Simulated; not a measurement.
# Si4Ir4Gd4, PBE: a self-consistent calculation at fixed positions

Program: an electronic-structure code (development build), plane waves with its own PAW datasets. The cell is a known structure type with other elements put in, then strained and with its atoms displaced. It was generated, and needn't be a real material.

## Input

Lengths are in Å, energies in eV and positions fractional. Keys for the starting density, mixing and convergence are left out.

```yaml
crystal:
  lattice:
    - [6.898809, -0.006062, -0.005378]
    - [-0.003738, 4.258752, -0.000292]
    - [-0.005913, -0.000521, 7.57799]
  atoms:
    - { symbol: Si, position: [0.284903, 0.233144, 0.397836] }
    - { symbol: Si, position: [0.232667, 0.747984, 0.902077] }
    - { symbol: Si, position: [0.757497, 0.235025, 0.095477] }
    - { symbol: Si, position: [0.726055, 0.779481, 0.603342] }
    - { symbol: Ir, position: [0.167788, 0.233171, 0.047025] }
    - { symbol: Ir, position: [0.346296, 0.766662, 0.574138] }
    - { symbol: Ir, position: [0.652267, 0.246467, 0.42966] }
    - { symbol: Ir, position: [0.852949, 0.760013, 0.94448] }
    - { symbol: Gd, position: [0.009301, 0.241701, 0.671324] }
    - { symbol: Gd, position: [0.510248, 0.727492, 0.159248] }
    - { symbol: Gd, position: [0.504769, 0.233133, 0.822388] }
    - { symbol: Gd, position: [0.979386, 0.729437, 0.318008] }
kpoints:
  mp_grid: { grid: [3, 4, 3], shift: [0.5, 0.0, 0.0] }
magnetization:
  spin_polarized: false
scf:
  occupations: { method: fermi_dirac }
  lower_state_search: "off"
hamiltonian:
  pseudopotentials: { kind: paw }
  xc: pbe
basis:
  ecutwfc: 420
```

## Result

- Free energy: -87595.3314 eV per cell, -7299.6110 eV per atom (its zero depends on the PAW datasets)
- Energy extrapolated to zero smearing: -87593.7990 eV per cell
- Valence electrons: 156
- k-points at the start of the run: 19
- Spin: not polarised

Electrons near each atom are the smooth valence density's integral over a sphere (radii in Å: Si 1.40, Ir 1.40, Gd 1.40). The spheres may overlap, only waves up to 11 Å⁻¹ are summed, and the values aren't ionic charges.

| Atom | Electrons |
|---|---|
| Si 1 | 3.51 |
| Si 2 | 3.73 |
| Si 3 | 3.66 |
| Si 4 | 3.55 |
| Ir 5 | 16.00 |
| Ir 6 | 15.97 |
| Ir 7 | 15.99 |
| Ir 8 | 16.01 |
| Gd 9 | 15.96 |
| Gd 10 | 16.04 |
| Gd 11 | 16.04 |
| Gd 12 | 15.93 |

Long-wave Fourier components of the smooth valence density, as its integral over the cell times exp(-iG·r), in electrons:

| h k l | d, Å | Re | Im |
|---|---|---|---|
| 0 0 1 | 7.578 | 3.18 | 1.63 |
| 1 0 0 | 6.899 | -1.57 | 1.52 |
| 1 0 -1 | 5.105 | -2.57 | -0.63 |
| 1 0 1 | 5.098 | 8.38 | -1.10 |
| 0 1 0 | 4.259 | 3.18 | -0.21 |
| 0 0 2 | 3.789 | 8.44 | -1.86 |
| 0 1 -1 | 3.713 | -21.1 | -3.02 |
| 0 1 1 | 3.712 | 21.6 | 7.01 |
| 1 -1 0 | 3.627 | 2.56 | -2.86 |
| 1 1 0 | 3.621 | -3.29 | 0.29 |
| 2 0 0 | 3.449 | 23.8 | 0.53 |
| 1 0 -2 | 3.323 | 20.9 | -3.72 |
| 1 0 2 | 3.319 | -21.2 | -0.28 |
| 1 -1 -1 | 3.272 | 33.1 | 2.26 |

This state isn't known to be the ground state.
